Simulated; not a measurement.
# V2Si4, PBE: a self-consistent calculation at fixed positions

Program: an electronic-structure code (development build), plane waves with its own PAW datasets. The cell is disordered. It was generated, and needn't be a real material.

## Input

Lengths are in Å, energies in eV and positions fractional. Keys for the starting density, mixing and convergence are left out.

```yaml
crystal:
  lattice:
    - [4.460845, -1.075834, -1.008384]
    - [-0.376946, 4.829358, -0.074719]
    - [-0.859713, 0.613885, 4.46463]
  atoms:
    - { symbol: V, position: [0.818634, 0.924606, 0.228735] }
    - { symbol: V, position: [0.916386, 0.423379, 0.807118] }
    - { symbol: Si, position: [0.2339, 0.939803, 0.010313] }
    - { symbol: Si, position: [0.297782, 0.334494, 0.541287] }
    - { symbol: Si, position: [0.349989, 0.806489, 0.621569] }
    - { symbol: Si, position: [0.613293, 0.374199, 0.188683] }
kpoints:
  mp_grid: { grid: [5, 4, 4], shift: [0.5, 0.5, 0.5] }
magnetization:
  spin_polarized: false
scf:
  occupations: { method: fermi_dirac }
  lower_state_search: "off"
hamiltonian:
  pseudopotentials: { kind: paw }
  xc: pbe
basis:
  ecutwfc: 420
```

## Result

- Free energy: -8367.0797 eV per cell, -1394.5133 eV per atom (its zero depends on the PAW datasets)
- Energy extrapolated to zero smearing: -8366.9934 eV per cell
- Valence electrons: 42
- k-points at the start of the run: 40
- Spin: not polarised

Electrons near each atom are the smooth valence density's integral over a sphere (radii in Å: V 1.40, Si 1.40). The spheres may overlap, only waves up to 11 Å⁻¹ are summed, and the values aren't ionic charges.

| Atom | Electrons |
|---|---|
| V 1 | 12.29 |
| V 2 | 12.13 |
| Si 3 | 3.74 |
| Si 4 | 3.61 |
| Si 5 | 3.65 |
| Si 6 | 3.60 |

Long-wave Fourier components of the smooth valence density, as its integral over the cell times exp(-iG·r), in electrons:

| h k l | d, Å | Re | Im |
|---|---|---|---|
| 0 1 0 | 4.623 | 0.21 | -0.70 |
| 0 0 1 | 4.169 | 4.27 | -0.67 |
| 1 0 0 | 4.111 | 9.77 | 9.93 |
| 1 0 -1 | 3.776 | -2.18 | 0.14 |
| 1 -1 0 | 3.591 | -2.36 | 2.91 |
| 1 -1 -1 | 3.381 | -7.05 | 14.3 |
| 0 1 1 | 3.111 | 5.79 | -14.4 |
| 0 1 -1 | 3.082 | -6.77 | 13.3 |
| 1 1 0 | 2.728 | -3.27 | 0.50 |
| 1 1 -1 | 2.614 | -14.2 | 2.04 |
| 1 0 1 | 2.474 | 6.53 | 5.41 |
| 1 -1 1 | 2.340 | 2.05 | -11.9 |
| 0 2 0 | 2.312 | 7.49 | 11.8 |
| 1 -2 0 | 2.297 | 12.3 | -1.03 |

This state isn't known to be the ground state.
